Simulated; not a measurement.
# Ba4Ca2Mo2O12, r2SCAN: a self-consistent calculation at fixed positions

Program: an electronic-structure code (development build), plane waves with its own PAW datasets. The cell is strained, with displaced atoms. It was generated, and needn't be a real material.

## Input

Lengths are in Å, energies in eV and positions fractional. Keys for the starting density, mixing and convergence are left out.

```yaml
crystal:
  lattice:
    - [-4.105606, 8.250423, 4.088892]
    - [4.102632, 0.000644, 4.08463]
    - [4.097156, 4.117927, 0.00612]
  atoms:
    - { symbol: Ba, position: [0.126676, 0.384719, 0.23887] }
    - { symbol: Ba, position: [0.625012, 0.878761, 0.249347] }
    - { symbol: Ba, position: [0.375414, 0.120343, 0.755037] }
    - { symbol: Ba, position: [0.87295, 0.613357, 0.752855] }
    - { symbol: Ca, position: [0.00276, 0.990788, 0.006533] }
    - { symbol: Ca, position: [0.499374, 0.515592, 0.996374] }
    - { symbol: Mo, position: [0.258186, 0.75743, 0.487322] }
    - { symbol: Mo, position: [0.751046, 0.261172, 0.497106] }
    - { symbol: O, position: [0.365235, 0.630849, 0.275075] }
    - { symbol: O, position: [0.866946, 0.142999, 0.266415] }
    - { symbol: O, position: [0.136676, 0.863034, 0.267699] }
    - { symbol: O, position: [0.639132, 0.351233, 0.277834] }
    - { symbol: O, position: [0.136129, 0.86202, 0.722767] }
    - { symbol: O, position: [0.634322, 0.368337, 0.722472] }
    - { symbol: O, position: [0.366014, 0.639902, 0.720941] }
    - { symbol: O, position: [0.867129, 0.128483, 0.72607] }
    - { symbol: O, position: [0.133005, 0.410014, 0.730317] }
    - { symbol: O, position: [0.639461, 0.901796, 0.725365] }
    - { symbol: O, position: [0.36883, 0.087294, 0.276438] }
    - { symbol: O, position: [0.864313, 0.588223, 0.279727] }
kpoints:
  mp_grid: { grid: [2, 4, 4], shift: [0.0, 0.0, 0.0] }
magnetization:
  spin_polarized: false
scf:
  occupations: { method: fermi_dirac }
  lower_state_search: "off"
hamiltonian:
  pseudopotentials: { kind: paw }
  xc: r2scan
basis:
  ecutwfc: 500
```

## Result

- Free energy: -44285.8922 eV per cell, -2214.2946 eV per atom (its zero depends on the PAW datasets)
- Energy extrapolated to zero smearing: -44285.8922 eV per cell
- Valence electrons: 160
- k-points at the start of the run: 20
- Spin: not polarised

Electrons near each atom are the smooth valence density's integral over a sphere (radii in Å: Ba 1.40, Ca 1.40, Mo 1.40, O 0.95). The spheres may overlap, only waves up to 11 Å⁻¹ are summed, and the values aren't ionic charges.

| Atom | Electrons |
|---|---|
| Ba 1 | 7.37 |
| Ba 2 | 7.38 |
| Ba 3 | 7.38 |
| Ba 4 | 7.38 |
| Ca 5 | 8.93 |
| Ca 6 | 8.93 |
| Mo 7 | 14.36 |
| Mo 8 | 14.39 |
| O 9 | 5.84 |
| O 10 | 5.78 |
| O 11 | 5.79 |
| O 12 | 5.82 |
| O 13 | 5.79 |
| O 14 | 5.82 |
| O 15 | 5.82 |
| O 16 | 5.77 |
| O 17 | 5.77 |
| O 18 | 5.79 |
| O 19 | 5.84 |
| O 20 | 5.85 |

Long-wave Fourier components of the smooth valence density, as its integral over the cell times exp(-iG·r), in electrons:

| h k l | d, Å | Re | Im |
|---|---|---|---|
| 1 0 0 | 9.480 | -0.51 | 0.08 |
| 1 0 1 | 4.958 | 0.54 | -1.05 |
| 0 1 1 | 4.946 | 0.40 | -0.09 |
| 0 1 0 | 4.929 | -0.52 | 1.32 |
| 2 0 0 | 4.740 | -14.1 | 1.04 |
| 1 1 1 | 4.738 | -14.1 | 0.07 |
| 1 -1 0 | 4.737 | -16.1 | -0.06 |
| 0 0 1 | 4.729 | -14.9 | -1.05 |
| 2 0 1 | 4.121 | 33.8 | -0.79 |
| 1 -1 -1 | 4.101 | 33.6 | -0.80 |
| 1 1 0 | 4.083 | 33.6 | -2.32 |
| 2 -1 0 | 3.773 | 0.81 | -0.73 |
| 2 1 1 | 3.767 | 0.02 | 0.24 |
| 1 0 -1 | 3.752 | 1.74 | -0.34 |

This state isn't known to be the ground state.
